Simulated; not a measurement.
# Ba2Fe4S6, PBE: a self-consistent calculation at fixed positions

Program: an electronic-structure code (development build), plane waves with its own PAW datasets. The cell matches entry 1527523 of the Crystallography Open Database, at 0.981 times its volume per atom.

## Input

Lengths are in Å, energies in eV and positions fractional. Keys for the starting density, mixing and convergence are left out.

```yaml
crystal:
  lattice:
    - [4.36419, 5.574299, 0.0]
    - [4.36419, -5.574299, 0.0]
    - [0.0, 0.0, -5.252829]
  atoms:
    - { symbol: Ba, position: [0.6859, 0.3141, 0.75] }
    - { symbol: Ba, position: [0.3141, 0.6859, 0.25] }
    - { symbol: Fe, position: [0.8464, 0.8464, 0.0] }
    - { symbol: Fe, position: [0.1536, 0.1536, 0.5] }
    - { symbol: Fe, position: [0.1536, 0.1536, 0.0] }
    - { symbol: Fe, position: [0.8464, 0.8464, 0.5] }
    - { symbol: S, position: [0.5842, 0.8306, 0.75] }
    - { symbol: S, position: [0.4158, 0.1694, 0.25] }
    - { symbol: S, position: [0.8306, 0.5842, 0.25] }
    - { symbol: S, position: [0.1694, 0.4158, 0.75] }
    - { symbol: S, position: [0.1147, 0.8853, 0.75] }
    - { symbol: S, position: [0.8853, 0.1147, 0.25] }
kpoints:
  mp_grid: { grid: [3, 3, 4], shift: [0.0, 0.0, 0.0] }
magnetization:
  spin_polarized: false
scf:
  occupations: { method: fermi_dirac }
  lower_state_search: "off"
hamiltonian:
  pseudopotentials: { kind: paw }
  xc: pbe
basis:
  ecutwfc: 420
```

## Result

- Free energy: -35244.5717 eV per cell, -2937.0476 eV per atom (its zero depends on the PAW datasets)
- Energy extrapolated to zero smearing: -35244.3970 eV per cell
- Valence electrons: 120
- k-points at the start of the run: 12
- Spin: not polarised

Electrons near each atom are the smooth valence density's integral over a sphere (radii in Å: Ba 1.40, Fe 1.40, S 1.32). The spheres may overlap, only waves up to 11 Å⁻¹ are summed, and the values aren't ionic charges.

| Atom | Electrons |
|---|---|
| Ba 1 | 7.32 |
| Ba 2 | 7.32 |
| Fe 3 | 16.06 |
| Fe 4 | 16.06 |
| Fe 5 | 16.06 |
| Fe 6 | 16.06 |
| S 7 | 5.39 |
| S 8 | 5.39 |
| S 9 | 5.39 |
| S 10 | 5.39 |
| S 11 | 5.54 |
| S 12 | 5.54 |

Long-wave Fourier components of the smooth valence density, as its integral over the cell times exp(-iG·r), in electrons:

| h k l | d, Å | Re | Im |
|---|---|---|---|
| 0 1 0 | 6.873 | 31.5 | 0.00 |
| 1 0 0 | 6.873 | 31.5 | 0.00 |
| 1 -1 0 | 5.574 | 49.4 | 0.00 |
| 1 1 0 | 4.364 | -13.8 | 0.00 |
| 0 1 1 | 4.173 | 1.83 | 0.00 |
| 0 1 -1 | 4.173 | -1.83 | 0.00 |
| 1 0 1 | 4.173 | -1.83 | 0.00 |
| 1 0 -1 | 4.173 | 1.83 | 0.00 |
| 1 -1 1 | 3.823 | -0.49 | 0.00 |
| 1 -1 -1 | 3.823 | 0.49 | 0.00 |
| 0 2 0 | 3.436 | -22.5 | 0.00 |
| 2 0 0 | 3.436 | -22.5 | 0.00 |
| 1 -2 0 | 3.419 | 34.5 | 0.00 |
| 2 -1 0 | 3.419 | 34.5 | 0.00 |

This state isn't known to be the ground state.
